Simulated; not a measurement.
# CH4, r2SCAN: a self-consistent calculation at fixed positions

Program: an electronic-structure code (development build), plane waves with its own PAW datasets. The system is an isolated atom, molecule or cluster in a periodic box.

## Input

Lengths are in Å, energies in eV and positions fractional. Keys for the starting density, mixing and convergence are left out.

```yaml
crystal:
  lattice:
    - [9.46966, 0.0, 0.0]
    - [0.0, 9.217873, 0.0]
    - [0.0, 0.0, 9.317177]
  atoms:
    - { symbol: C, position: [0.495675836, 0.493108138, 0.527273245] }
    - { symbol: H, position: [0.407045436, 0.418163934, 0.540438911] }
    - { symbol: H, position: [0.592954564, 0.436717311, 0.559563254] }
    - { symbol: H, position: [0.501935487, 0.526659174, 0.413707068] }
    - { symbol: H, position: [0.479431797, 0.581836066, 0.586292932] }
kpoints:
  mp_grid: { grid: [1, 1, 1], shift: [0.0, 0.0, 0.0] }
magnetization:
  spin_polarized: false
scf:
  occupations: { method: cold, width: 0.0682 }
  lower_state_search: "off"
hamiltonian:
  pseudopotentials: { kind: paw }
  xc: r2scan
basis:
  ecutwfc: 500
```

## Result

- Free energy: -316.5226 eV per cell, -63.3045 eV per atom (its zero depends on the PAW datasets)
- Energy extrapolated to zero smearing: -316.5226 eV per cell
- Valence electrons: 8
- k-points at the start of the run: 1
- Spin: not polarised

Electrons near each atom are the smooth valence density's integral over a sphere (radii in Å: C 1.06, H 0.66). The spheres may overlap, only waves up to 11 Å⁻¹ are summed, and the values aren't ionic charges.

| Atom | Electrons |
|---|---|
| C 1 | 4.68 |
| H 2 | 0.87 |
| H 3 | 0.86 |
| H 4 | 0.86 |
| H 5 | 1.00 |

Long-wave Fourier components of the smooth valence density, as its integral over the cell times exp(-iG·r), in electrons:

| h k l | d, Å | Re | Im |
|---|---|---|---|
| 1 0 0 | 9.470 | -7.31 | -0.21 |
| 0 0 1 | 9.317 | -7.20 | 1.23 |
| 0 1 0 | 9.218 | -7.28 | -0.38 |
| 1 0 1 | 6.641 | 6.60 | -0.88 |
| 1 0 -1 | 6.641 | 6.55 | 1.29 |
| 1 1 0 | 6.605 | 6.66 | 0.41 |
| 1 -1 0 | 6.605 | 6.67 | -0.08 |
| 0 1 1 | 6.553 | 6.66 | -0.68 |
| 0 1 -1 | 6.553 | 6.45 | 1.46 |
| 1 1 1 | 5.388 | -6.08 | 0.54 |
| 1 1 -1 | 5.388 | -5.90 | -1.41 |
| 1 -1 1 | 5.388 | -5.96 | 1.02 |
| 1 -1 -1 | 5.388 | -6.08 | -0.80 |
| 2 0 0 | 4.735 | 5.60 | 0.36 |

This state isn't known to be the ground state.
